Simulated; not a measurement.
# Rb2OsCl6, r2SCAN: a self-consistent calculation at fixed positions

Program: an electronic-structure code (development build), plane waves with its own PAW datasets. The cell is a slab in vacuum. It was generated, and needn't be a real material.

## Input

Lengths are in Å, energies in eV and positions fractional. Keys for the starting density, mixing and convergence are left out.

```yaml
crystal:
  lattice:
    - [7.291501, 0.0, 0.0]
    - [-0.015756, -7.257074, 0.0]
    - [0.0, 0.0, 20.32628016]
  atoms:
    - { symbol: Rb, position: [0.136188, 0.623175, 0.43939387] }
    - { symbol: Rb, position: [0.580044, 0.104399, 0.41958345] }
    - { symbol: Os, position: [0.670757, 0.620552, 0.56294704] }
    - { symbol: Cl, position: [0.838861, 0.863035, 0.58182216] }
    - { symbol: Cl, position: [0.145635, 0.14819, 0.41817784] }
    - { symbol: Cl, position: [0.349372, 0.340582, 0.56594513] }
    - { symbol: Cl, position: [0.611726, 0.598825, 0.42537503] }
    - { symbol: Cl, position: [0.328099, 0.844893, 0.55660278] }
    - { symbol: Cl, position: [0.838857, 0.366396, 0.55784364] }
kpoints:
  mp_grid: { grid: [3, 3, 1], shift: [0.0, 0.5, 0.0] }
magnetization:
  spin_polarized: false
scf:
  occupations: { method: fermi_dirac }
  lower_state_search: "off"
hamiltonian:
  pseudopotentials: { kind: paw }
  xc: r2scan
efield:
  axis: 3
  dipole_correction: true
basis:
  ecutwfc: 500
```

## Result

- Free energy: -24460.9161 eV per cell, -2717.8796 eV per atom (its zero depends on the PAW datasets)
- Energy extrapolated to zero smearing: -24460.7885 eV per cell
- Valence electrons: 76
- k-points at the start of the run: 5
- Spin: not polarised

Electrons near each atom are the smooth valence density's integral over a sphere (radii in Å: Rb 1.40, Os 1.40, Cl 1.28). The spheres may overlap, only waves up to 11 Å⁻¹ are summed, and the values aren't ionic charges.

| Atom | Electrons |
|---|---|
| Rb 1 | 7.44 |
| Rb 2 | 7.43 |
| Os 3 | 14.45 |
| Cl 4 | 6.25 |
| Cl 5 | 6.15 |
| Cl 6 | 6.03 |
| Cl 7 | 6.10 |
| Cl 8 | 6.06 |
| Cl 9 | 6.22 |

Long-wave Fourier components of the smooth valence density, as its integral over the cell times exp(-iG·r), in electrons:

| h k l | d, Å | Re | Im |
|---|---|---|---|
| 0 0 1 | 20.326 | -67.9 | 3.17 |
| 0 0 2 | 10.163 | 46.2 | -6.29 |
| 1 0 0 | 7.292 | -9.41 | 8.88 |
| 0 1 0 | 7.257 | -10.9 | 8.74 |
| 1 0 1 | 6.863 | 2.36 | -8.69 |
| 1 0 -1 | 6.863 | 14.6 | -6.98 |
| 0 1 1 | 6.835 | 5.34 | -12.2 |
| 0 1 -1 | 6.835 | 15.7 | -4.24 |
| 0 0 3 | 6.775 | -18.0 | 9.11 |
| 1 0 2 | 5.925 | 4.75 | 6.90 |
| 1 0 -2 | 5.925 | -16.5 | 3.16 |
| 0 1 2 | 5.906 | -0.55 | 13.6 |
| 0 1 -2 | 5.906 | -17.7 | -0.20 |
| 1 -1 0 | 5.149 | 10.5 | -5.83 |

This state isn't known to be the ground state.
